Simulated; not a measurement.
# As2ErMn2, r2SCAN: a self-consistent calculation at fixed positions

Program: an electronic-structure code (development build), plane waves with its own PAW datasets. The cell is a known structure type with other elements put in, at an estimated volume. It was generated, and needn't be a real material.

## Input

Lengths are in Å, energies in eV and positions fractional. Keys for the starting density, mixing and convergence are left out.

```yaml
crystal:
  lattice:
    - [2.085704, 3.612544, 0.0]
    - [-2.085704, 3.612544, 0.0]
    - [0.0, 0.0, 7.03019]
  atoms:
    - { symbol: As, position: [0.3333, 0.3334, 0.26] }
    - { symbol: As, position: [0.6667, 0.6666, 0.74] }
    - { symbol: Er, position: [0.0, 0.0, 0.0] }
    - { symbol: Mn, position: [0.3333, 0.3334, 0.62] }
    - { symbol: Mn, position: [0.6667, 0.6666, 0.38] }
kpoints:
  mp_grid: { grid: [5, 5, 3], shift: [0.0, 0.0, 0.0] }
magnetization:
  spin_polarized: false
scf:
  occupations: { method: fermi_dirac }
  lower_state_search: standard
hamiltonian:
  pseudopotentials: { kind: paw }
  xc: r2scan
basis:
  ecutwfc: 500
```

## Result

- Free energy: -29634.1125 eV per cell, -5926.8225 eV per atom (its zero depends on the PAW datasets)
- Energy extrapolated to zero smearing: -29633.8119 eV per cell
- Valence electrons: 82
- k-points at the start of the run: 24
- Spin: not polarised

Electrons near each atom are the smooth valence density's integral over a sphere (radii in Å: As 1.40, Er 1.40, Mn 1.40). The spheres may overlap, only waves up to 11 Å⁻¹ are summed, and the values aren't ionic charges.

| Atom | Electrons |
|---|---|
| As 1 | 14.24 |
| As 2 | 14.24 |
| Er 3 | 19.89 |
| Mn 4 | 14.31 |
| Mn 5 | 14.31 |

Long-wave Fourier components of the smooth valence density, as its integral over the cell times exp(-iG·r), in electrons:

| h k l | d, Å | Re | Im |
|---|---|---|---|
| 0 0 1 | 7.030 | -2.03 | 0.00 |
| 0 1 0 | 3.612 | -6.62 | 0.00 |
| 1 0 0 | 3.612 | -6.60 | 0.00 |
| 1 1 0 | 3.612 | -6.60 | 0.00 |
| 0 0 2 | 3.515 | -4.71 | 0.00 |
| 0 1 1 | 3.213 | 18.3 | 0.00 |
| 0 1 -1 | 3.213 | 29.0 | 0.00 |
| 1 0 1 | 3.213 | 18.3 | 0.00 |
| 1 0 -1 | 3.213 | 29.0 | 0.00 |
| 1 1 1 | 3.213 | 29.0 | 0.00 |
| 1 1 -1 | 3.213 | 18.3 | 0.00 |
| 0 1 2 | 2.519 | 7.13 | 0.00 |
| 0 1 -2 | 2.519 | 35.0 | 0.00 |
| 1 0 2 | 2.519 | 7.12 | 0.00 |

This state isn't known to be the ground state.
